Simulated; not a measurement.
# TmF3Rb, r2SCAN +U with spin-orbit coupling: a self-consistent calculation at fixed positions

Program: an electronic-structure code (development build), plane waves with its own PAW datasets. The cell is a known structure type with other elements put in, at an estimated volume. It was generated, and needn't be a real material.

## Input

Lengths are in Å, energies in eV and positions fractional. Keys for the starting density, mixing and convergence are left out.

```yaml
crystal:
  lattice:
    - [4.76961631, 0.0, 0.0]
    - [0.0, 4.76961631, 0.0]
    - [0.0, 0.0, 4.76961631]
  atoms:
    - { symbol: Tm, position: [0.0, 0.0, 0.0] }
    - { symbol: F, position: [0.5, 0.0, 0.0] }
    - { symbol: F, position: [0.0, 0.5, 0.0] }
    - { symbol: F, position: [0.0, 0.0, 0.5] }
    - { symbol: Rb, position: [0.5, 0.5, 0.5] }
kpoints:
  mp_grid: { grid: [4, 4, 4], shift: [0.0, 0.0, 0.0] }
magnetization:
  noncollinear: true
  spin_orbit: true
scf:
  occupations: { method: fermi_dirac, width: 0.0956 }
hamiltonian:
  pseudopotentials: { kind: paw_fr }
  xc: r2scan
  hubbard:
    projectors: all-electron-ortho-atomic
    sites: [{ species: Tm, l: f, u_eff: 2.46 }]
basis:
  ecutwfc: 500
```

## Result

- Free energy: -18610.5476 eV per cell, -3722.1095 eV per atom (its zero depends on the PAW datasets)
- Energy extrapolated to zero smearing: -18610.4783 eV per cell
- Valence electrons: 53
- k-points at the start of the run: 36 (the crystal's symmetry wasn't imposed)
- Spin: spinor wavefunctions, with every site's spin moment under 0.01 μB

Electrons near each atom are the smooth valence density's integral over a sphere (radii in Å: Tm 1.40, F 0.96, Rb 1.40). The spheres may overlap, only waves up to 11 Å⁻¹ are summed, and the values aren't ionic charges.

| Atom | Electrons |
|---|---|
| Tm 1 | 20.84 |
| F 2 | 6.71 |
| F 3 | 6.71 |
| F 4 | 6.71 |
| Rb 5 | 7.39 |

Eigenvalues of the Hubbard occupation matrices (spin and orbital together):

- Tm 1 4f: 0.41 0.41 1.00 1.00 1.00 1.00 1.00 1.00 1.00 1.00 1.00 1.00 1.00 1.00

Long-wave Fourier components of the smooth valence density, as its integral over the cell times exp(-iG·r), in electrons:

| h k l | d, Å | Re | Im |
|---|---|---|---|
| 0 0 1 | 4.770 | 19.4 | 0.00 |
| 0 1 0 | 4.770 | 19.4 | 0.00 |
| 1 0 0 | 4.770 | 19.4 | 0.00 |
| 0 1 1 | 3.373 | 15.7 | 0.00 |
| 0 1 -1 | 3.373 | 15.7 | 0.00 |
| 1 0 1 | 3.373 | 15.7 | 0.00 |
| 1 0 -1 | 3.373 | 15.7 | 0.00 |
| 1 1 0 | 3.373 | 15.7 | 0.00 |
| 1 -1 0 | 3.373 | 15.7 | 0.00 |
| 1 1 1 | 2.754 | -4.42 | 0.00 |
| 1 1 -1 | 2.754 | -4.42 | 0.00 |
| 1 -1 1 | 2.754 | -4.42 | 0.00 |
| 1 -1 -1 | 2.754 | -4.42 | 0.00 |
| 0 0 2 | 2.385 | 30.9 | 0.00 |

A later search on this cell and these settings reached a state 201 meV per atom lower, so the state above isn't the ground state. An open f shell has many self-consistent states, and a run often ends in a higher one.
